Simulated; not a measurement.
# Au4B4Cl2, r2SCAN: a self-consistent calculation at fixed positions

Program: an electronic-structure code (development build), plane waves with its own PAW datasets. The cell is a known structure type with other elements put in, at an estimated volume, with no exact symmetry. It was generated, and needn't be a real material.

## Input

Lengths are in Å, energies in eV and positions fractional. Keys for the starting density, mixing and convergence are left out.

```yaml
crystal:
  lattice:
    - [0.07300033, 5.04231951, 3.09941325]
    - [0.00483079, -5.03274836, 3.08402366]
    - [5.70858212, 0.03514176, -3.01842022]
  atoms:
    - { symbol: Au, position: [0.734198, 0.491907, 0.976148] }
    - { symbol: Au, position: [0.994027, 0.775155, 0.531536] }
    - { symbol: Au, position: [0.266833, 0.513215, 0.013261] }
    - { symbol: Au, position: [0.000551, 0.316566, 0.526857] }
    - { symbol: B, position: [0.711602, 0.793777, 0.253043] }
    - { symbol: B, position: [0.065949, 0.505504, 0.265247] }
    - { symbol: B, position: [0.281412, 0.205305, 0.733566] }
    - { symbol: B, position: [0.922889, 0.544742, 0.771238] }
    - { symbol: Cl, position: [0.357682, 0.164894, 0.259959] }
    - { symbol: Cl, position: [0.631084, 0.851249, 0.727944] }
kpoints:
  mp_grid: { grid: [4, 4, 3], shift: [0.5, 0.5, 0.0] }
magnetization:
  spin_polarized: false
scf:
  occupations: { method: gaussian, width: 0.0443 }
  lower_state_search: "off"
hamiltonian:
  pseudopotentials: { kind: paw }
  xc: r2scan
basis:
  ecutwfc: 500
```

## Result

- Free energy: -55439.2569 eV per cell, -5543.9257 eV per atom (its zero depends on the PAW datasets)
- Energy extrapolated to zero smearing: -55439.2559 eV per cell
- Valence electrons: 102
- k-points at the start of the run: 24
- Spin: not polarised

Electrons near each atom are the smooth valence density's integral over a sphere (radii in Å: Au 1.40, B 1.15, Cl 1.28). The spheres may overlap, only waves up to 11 Å⁻¹ are summed, and the values aren't ionic charges.

| Atom | Electrons |
|---|---|
| Au 1 | 18.14 |
| Au 2 | 18.05 |
| Au 3 | 17.98 |
| Au 4 | 17.99 |
| B 5 | 2.41 |
| B 6 | 2.46 |
| B 7 | 2.56 |
| B 8 | 2.93 |
| Cl 9 | 6.12 |
| Cl 10 | 6.14 |

Long-wave Fourier components of the smooth valence density, as its integral over the cell times exp(-iG·r), in electrons:

| h k l | d, Å | Re | Im |
|---|---|---|---|
| 0 0 1 | 5.746 | -1.06 | 7.00 |
| 1 -1 0 | 5.037 | 0.98 | -1.36 |
| 1 0 0 | 4.848 | 23.5 | 0.33 |
| 0 1 0 | 4.811 | -31.5 | 1.96 |
| 0 1 -1 | 4.759 | -21.5 | 0.52 |
| 1 0 -1 | 4.743 | -22.9 | -5.83 |
| 1 -1 1 | 3.814 | 1.80 | -0.28 |
| 1 -1 -1 | 3.762 | 5.02 | 1.19 |
| 1 0 1 | 3.143 | -32.8 | 3.77 |
| 0 1 1 | 3.118 | -25.6 | -1.39 |
| 1 1 -1 | 3.091 | 4.02 | -0.39 |
| 0 1 -2 | 3.076 | -30.1 | 2.61 |
| 1 0 -2 | 3.058 | 27.4 | 7.87 |
| 2 -1 0 | 2.878 | 11.8 | -1.60 |

This state isn't known to be the ground state.
